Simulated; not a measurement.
# In2Li2O4, PBE: a self-consistent calculation at fixed positions

Program: an electronic-structure code (development build), plane waves with its own PAW datasets. The cell is strained, with displaced atoms. It was generated, and needn't be a real material.

## Input

Lengths are in Å, energies in eV and positions fractional. Keys for the starting density, mixing and convergence are left out.

```yaml
crystal:
  lattice:
    - [-0.036284, 4.386628, 0.042782]
    - [4.428665, -0.036284, -0.065101]
    - [2.265693, 2.129497, -4.598704]
  atoms:
    - { symbol: In, position: [0.005692, 0.998117, 0.997731] }
    - { symbol: In, position: [0.756207, 0.249801, 0.496921] }
    - { symbol: Li, position: [0.512107, 0.508549, 0.993272] }
    - { symbol: Li, position: [0.249025, 0.745013, 0.502505] }
    - { symbol: O, position: [0.260589, 0.248251, 0.503497] }
    - { symbol: O, position: [0.001589, 0.499917, 0.011657] }
    - { symbol: O, position: [0.508885, 0.009748, 0.989469] }
    - { symbol: O, position: [0.753771, 0.738819, 0.50784] }
kpoints:
  mp_grid: { grid: [5, 5, 4], shift: [0.0, 0.5, 0.0] }
magnetization:
  spin_polarized: false
scf:
  occupations: { method: fermi_dirac }
  lower_state_search: "off"
hamiltonian:
  pseudopotentials: { kind: paw }
  xc: pbe
basis:
  ecutwfc: 420
```

## Result

- Free energy: -13878.2988 eV per cell, -1734.7873 eV per atom (its zero depends on the PAW datasets)
- Energy extrapolated to zero smearing: -13878.2987 eV per cell
- Valence electrons: 56
- k-points at the start of the run: 51
- Spin: not polarised

Electrons near each atom are the smooth valence density's integral over a sphere (radii in Å: In 1.40, Li 1.40, O 0.95). The spheres may overlap, only waves up to 11 Å⁻¹ are summed, and the values aren't ionic charges.

| Atom | Electrons |
|---|---|
| In 1 | 11.55 |
| In 2 | 11.59 |
| Li 3 | 3.01 |
| Li 4 | 2.98 |
| O 5 | 5.65 |
| O 6 | 5.65 |
| O 7 | 5.65 |
| O 8 | 5.64 |

Long-wave Fourier components of the smooth valence density, as the integral over the cell of the density times exp(-iG·r), in electrons:

| h k l | d, Å | Re | Im |
|---|---|---|---|
| 0 0 1 | 4.585 | -0.03 | 0.43 |
| 0 1 1 | 4.034 | 7.04 | 7.69 |
| 1 0 0 | 3.987 | 7.12 | 7.06 |
| 0 1 0 | 3.941 | 6.54 | -7.03 |
| 1 0 1 | 3.927 | 6.80 | -7.53 |
| 1 -1 0 | 3.141 | -0.03 | -0.83 |
| 1 1 1 | 3.091 | 0.01 | 0.11 |
| 1 -1 -1 | 2.634 | 0.39 | -0.54 |
| 1 1 2 | 2.571 | 0.50 | 1.15 |
| 1 1 0 | 2.555 | 0.45 | -0.02 |
| 0 1 2 | 2.551 | 5.00 | -3.65 |
| 1 -1 1 | 2.550 | 0.51 | 0.63 |
| 1 0 -1 | 2.531 | 4.57 | -4.05 |
| 1 0 2 | 2.485 | 4.55 | 3.61 |

This state isn't known to be the ground state.
